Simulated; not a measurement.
# AgO, PBE: a self-consistent calculation at fixed positions

Program: an electronic-structure code (development build), plane waves with its own PAW datasets. The cell is a known structure type with other elements put in, then strained and with its atoms displaced. It was generated, and needn't be a real material.

## Input

Lengths are in Å, energies in eV and positions fractional. Keys for the starting density, mixing and convergence are left out.

```yaml
crystal:
  lattice:
    - [0.01308, 2.204037, 2.206376]
    - [2.243361, -0.038642, 2.258097]
    - [2.252217, 2.264615, -0.047498]
  atoms:
    - { symbol: Ag, position: [0.953038, 0.079796, 0.025738] }
    - { symbol: O, position: [0.39886, 0.554858, 0.517165] }
kpoints:
  mp_grid: { grid: [7, 7, 7], shift: [0.0, 0.0, 0.0] }
magnetization:
  spin_polarized: false
scf:
  occupations: { method: methfessel_paxton, width: 0.0762 }
  lower_state_search: "off"
hamiltonian:
  pseudopotentials: { kind: paw }
  xc: pbe
basis:
  ecutwfc: 420
```

## Result

- Free energy: -8154.9968 eV per cell, -4077.4984 eV per atom (its zero depends on the PAW datasets)
- Energy extrapolated to zero smearing: -8154.9968 eV per cell
- Valence electrons: 25
- k-points at the start of the run: 172
- Spin: not polarised

Electrons near each atom are the smooth valence density's integral over a sphere (radii in Å: Ag 1.40, O 0.95). The spheres may overlap, only waves up to 11 Å⁻¹ are summed, and the values aren't ionic charges.

| Atom | Electrons |
|---|---|
| Ag 1 | 18.21 |
| O 2 | 5.59 |

Long-wave Fourier components of the smooth valence density, as its integral over the cell times exp(-iG·r), in electrons:

| h k l | d, Å | Re | Im |
|---|---|---|---|
| 0 0 1 | 2.643 | 7.24 | -1.40 |
| 0 1 0 | 2.629 | 6.18 | -4.10 |
| 1 1 1 | 2.570 | 6.52 | -4.70 |
| 1 0 0 | 2.550 | 7.42 | 0.90 |
| 1 1 0 | 2.254 | 12.9 | -1.02 |
| 1 0 1 | 2.252 | 12.6 | 3.02 |
| 0 1 1 | 2.241 | 10.7 | -7.47 |
| 0 1 -1 | 1.629 | 7.76 | -2.51 |
| 1 1 2 | 1.596 | 7.00 | -2.77 |
| 1 2 1 | 1.591 | 5.68 | -4.71 |
| 1 0 -1 | 1.588 | 6.62 | 3.88 |
| 1 -1 0 | 1.581 | 5.07 | 5.70 |
| 2 1 1 | 1.559 | 6.78 | 0.99 |
| 1 0 2 | 1.378 | 2.79 | -0.71 |

This state isn't known to be the ground state.
